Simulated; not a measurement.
# Na2N4P2, r2SCAN: a self-consistent calculation at fixed positions

Program: an electronic-structure code (development build), plane waves with its own PAW datasets. The cell is strained, with displaced atoms. It was generated, and needn't be a real material.

## Input

Lengths are in Å, energies in eV and positions fractional. Keys for the starting density, mixing and convergence are left out.

```yaml
crystal:
  lattice:
    - [-2.441237, 2.496429, 3.429708]
    - [2.431382, -2.455982, 3.393855]
    - [2.439426, 2.454171, -3.400879]
  atoms:
    - { symbol: Na, position: [0.502779, 0.499633, 0.025892] }
    - { symbol: Na, position: [0.249527, 0.715055, 0.496897] }
    - { symbol: "N", position: [0.348204, 0.255626, 0.369171] }
    - { symbol: "N", position: [0.763156, 0.147893, 0.129894] }
    - { symbol: "N", position: [0.878837, 0.011022, 0.651439] }
    - { symbol: "N", position: [0.017816, 0.614824, 0.88846] }
    - { symbol: P, position: [0.025241, 0.010844, 0.000358] }
    - { symbol: P, position: [0.768913, 0.19824, 0.486731] }
kpoints:
  mp_grid: { grid: [5, 5, 5], shift: [0.5, 0.5, 0.5] }
magnetization:
  spin_polarized: false
scf:
  occupations: { method: fermi_dirac }
  lower_state_search: "off"
hamiltonian:
  pseudopotentials: { kind: paw }
  xc: r2scan
basis:
  ecutwfc: 500
```

## Result

- Free energy: -6038.0025 eV per cell, -754.7503 eV per atom (its zero depends on the PAW datasets)
- Energy extrapolated to zero smearing: -6038.0025 eV per cell
- Valence electrons: 48
- k-points at the start of the run: 63
- Spin: not polarised

Electrons near each atom are the smooth valence density's integral over a sphere (radii in Å: Na 1.40, N 1.02, P 1.39). The spheres may overlap, only waves up to 11 Å⁻¹ are summed, and the values aren't ionic charges.

| Atom | Electrons |
|---|---|
| Na 1 | 8.57 |
| Na 2 | 8.61 |
| N 3 | 5.38 |
| N 4 | 5.37 |
| N 5 | 5.82 |
| N 6 | 5.22 |
| P 7 | 8.53 |
| P 8 | 7.63 |

Long-wave Fourier components of the smooth valence density, as the integral over the cell of the density times exp(-iG·r), in electrons:

| h k l | d, Å | Re | Im |
|---|---|---|---|
| 1 0 0 | 4.029 | 0.58 | -2.04 |
| 0 1 -1 | 3.985 | 0.18 | -2.94 |
| 1 0 -1 | 3.970 | -0.36 | -0.01 |
| 0 1 0 | 3.959 | -2.41 | -0.39 |
| 1 -1 0 | 3.473 | 0.10 | 3.17 |
| 0 0 1 | 3.471 | 0.69 | -1.50 |
| 1 1 -1 | 3.412 | 1.31 | -1.09 |
| 1 -1 1 | 2.475 | 6.93 | -3.02 |
| 2 0 -1 | 2.446 | 14.2 | -8.54 |
| 1 1 0 | 2.441 | 14.2 | 8.63 |
| 1 -1 -1 | 2.435 | 7.89 | -1.14 |
| 1 1 -2 | 2.425 | 12.8 | 11.1 |
| 0 2 -1 | 2.421 | 12.7 | -5.50 |
| 2 -1 0 | 2.107 | -10.2 | 3.92 |

This state isn't known to be the ground state.
